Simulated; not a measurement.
# C5SOH8, PBE: a self-consistent calculation at fixed positions

Program: an electronic-structure code (development build), plane waves with its own PAW datasets. The system is an isolated atom, molecule or cluster in a periodic box.

## Input

Lengths are in Å, energies in eV and positions fractional. Keys for the starting density, mixing and convergence are left out.

```yaml
crystal:
  lattice:
    - [14.439576, 0.0, 0.0]
    - [0.0, 12.73327, 0.0]
    - [0.0, 0.0, 11.538039]
  atoms:
    - { symbol: C, position: [0.542765443, 0.501761843, 0.551187731] }
    - { symbol: C, position: [0.506809151, 0.59443283, 0.511459964] }
    - { symbol: C, position: [0.410263238, 0.595956618, 0.464749448] }
    - { symbol: C, position: [0.485301104, 0.401879924, 0.548255573] }
    - { symbol: S, position: [0.658919619, 0.496991683, 0.603384429] }
    - { symbol: C, position: [0.358801823, 0.495001701, 0.486477247] }
    - { symbol: O, position: [0.42001212, 0.410335976, 0.457525988] }
    - { symbol: H, position: [0.549535961, 0.662516179, 0.521597056] }
    - { symbol: H, position: [0.413399137, 0.614976619, 0.372443935] }
    - { symbol: H, position: [0.370098868, 0.656696585, 0.510648204] }
    - { symbol: H, position: [0.453433549, 0.386896246, 0.627556065] }
    - { symbol: H, position: [0.53124687, 0.337483821, 0.527160147] }
    - { symbol: H, position: [0.702396199, 0.491795504, 0.50274706] }
    - { symbol: H, position: [0.297603801, 0.491586609, 0.435835628] }
    - { symbol: H, position: [0.338126658, 0.49173312, 0.57746103] }
kpoints:
  mp_grid: { grid: [1, 1, 1], shift: [0.0, 0.0, 0.0] }
magnetization:
  spin_polarized: false
scf:
  occupations: { method: fermi_dirac }
  lower_state_search: "off"
hamiltonian:
  pseudopotentials: { kind: paw }
  xc: pbe
basis:
  ecutwfc: 420
```

## Result

- Free energy: -2850.1979 eV per cell, -190.0132 eV per atom (its zero depends on the PAW datasets)
- Energy extrapolated to zero smearing: -2850.1979 eV per cell
- Valence electrons: 40
- k-points at the start of the run: 1
- Spin: not polarised

Electrons near each atom are the smooth valence density's integral over a sphere (radii in Å: C 1.06, S 1.32, O 0.95, H 0.66). The spheres may overlap, only waves up to 11 Å⁻¹ are summed, and the values aren't ionic charges.

| Atom | Electrons |
|---|---|
| C 1 | 4.50 |
| C 2 | 4.60 |
| C 3 | 4.73 |
| C 4 | 4.89 |
| S 5 | 5.72 |
| C 6 | 4.84 |
| O 7 | 5.96 |
| H 8 | 0.89 |
| H 9 | 0.87 |
| H 10 | 0.86 |
| H 11 | 0.95 |
| H 12 | 0.89 |
| H 13 | 0.78 |
| H 14 | 0.92 |
| H 15 | 0.89 |

Long-wave Fourier components of the smooth valence density, as its integral over the cell times exp(-iG·r), in electrons:

| h k l | d, Å | Re | Im |
|---|---|---|---|
| 1 0 0 | 14.440 | -31.1 | -4.01 |
| 0 1 0 | 12.733 | -34.0 | -0.62 |
| 0 0 1 | 11.538 | -35.8 | 3.81 |
| 1 1 0 | 9.550 | 25.8 | 3.62 |
| 1 -1 0 | 9.550 | 26.0 | 2.22 |
| 1 0 1 | 9.014 | 23.3 | 1.95 |
| 1 0 -1 | 9.014 | 32.8 | 7.04 |
| 0 1 1 | 8.550 | 31.3 | -3.16 |
| 0 1 -1 | 8.550 | 29.4 | 4.04 |
| 1 1 1 | 7.357 | -19.8 | -1.78 |
| 1 1 -1 | 7.357 | -26.6 | -6.20 |
| 1 -1 1 | 7.357 | -18.3 | -0.43 |
| 1 -1 -1 | 7.357 | -28.7 | -5.45 |
| 2 0 0 | 7.220 | 12.8 | 7.55 |

This state isn't known to be the ground state.
